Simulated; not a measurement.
# HgAg2I4, Hartree-Fock: a self-consistent calculation at fixed positions

Program: an electronic-structure code (development build), plane waves with its own PAW datasets. The cell is strained, with displaced atoms. It was generated, and needn't be a real material.

## Input

Lengths are in Å, energies in eV and positions fractional. Keys for the starting density, mixing and convergence are left out.

```yaml
crystal:
  lattice:
    - [-0.038431, 6.337212, -0.065326]
    - [6.313533, -0.038431, -0.038339]
    - [3.175887, 3.214711, -6.052569]
  atoms:
    - { symbol: Hg, position: [0.99911, 0.002877, 0.003472] }
    - { symbol: Ag, position: [0.498239, 0.500165, 0.002894] }
    - { symbol: I, position: [0.371829, 0.381301, 0.73777] }
    - { symbol: I, position: [0.618254, 0.112095, 0.247014] }
    - { symbol: I, position: [0.892558, 0.867432, 0.740829] }
    - { symbol: I, position: [0.111565, 0.618445, 0.271705] }
    - { symbol: Ag, position: [0.740914, 0.250603, 0.49508] }
kpoints:
  mp_grid: { grid: [2, 2, 2], shift: [0, 0, 0] }
magnetization:
  spin_polarized: false
scf:
  occupations: { method: fermi_dirac }
hamiltonian:
  pseudopotentials: { kind: paw }
  xc: hf
basis:
  ecutwfc: 420
```

## Result

The hybrid ran on the mesh above. Its free energy and density were then corrected to a 3×3×3 mesh, by adding the change that a PBE run showed between the two meshes.

- Free energy: -58553.1918 eV per cell, -8364.7417 eV per atom (its zero depends on the PAW datasets)
- Valence electrons: 126
- k-points at the start of the run: 8
- Spin: not polarised

Electrons near each atom are the smooth valence density's integral over a sphere (radii in Å: Hg 1.40, Ag 1.40, I 1.40). The spheres may overlap, only waves up to 11 Å⁻¹ are summed, and the values aren't ionic charges.

| Atom | Electrons |
|---|---|
| Hg 1 | 18.60 |
| Ag 2 | 18.11 |
| I 3 | 15.22 |
| I 4 | 15.22 |
| I 5 | 15.19 |
| I 6 | 15.21 |
| Ag 7 | 18.17 |

Long-wave Fourier components of the smooth valence density, as its integral over the cell times exp(-iG·r), in electrons:

| h k l | d, Å | Re | Im |
|---|---|---|---|
| 0 0 1 | 5.999 | 13.7 | -1.12 |
| 1 0 1 | 5.653 | 2.20 | -14.0 |
| 0 1 1 | 5.616 | 1.30 | 13.6 |
| 0 1 0 | 5.558 | -0.17 | -15.6 |
| 1 0 0 | 5.554 | 1.14 | 15.5 |
| 1 -1 0 | 4.500 | 15.6 | -1.74 |
| 1 1 1 | 4.445 | 15.5 | -0.95 |
| 1 1 2 | 3.613 | 44.9 | -45.8 |
| 1 -1 1 | 3.610 | 43.5 | 47.7 |
| 1 -1 -1 | 3.589 | 41.3 | -44.5 |
| 1 1 0 | 3.531 | 40.2 | 46.5 |
| 1 0 2 | 3.415 | -1.01 | 16.7 |
| 0 1 2 | 3.398 | -1.82 | -16.9 |
| 0 1 -1 | 3.359 | 2.21 | 13.4 |

This state isn't known to be the ground state.
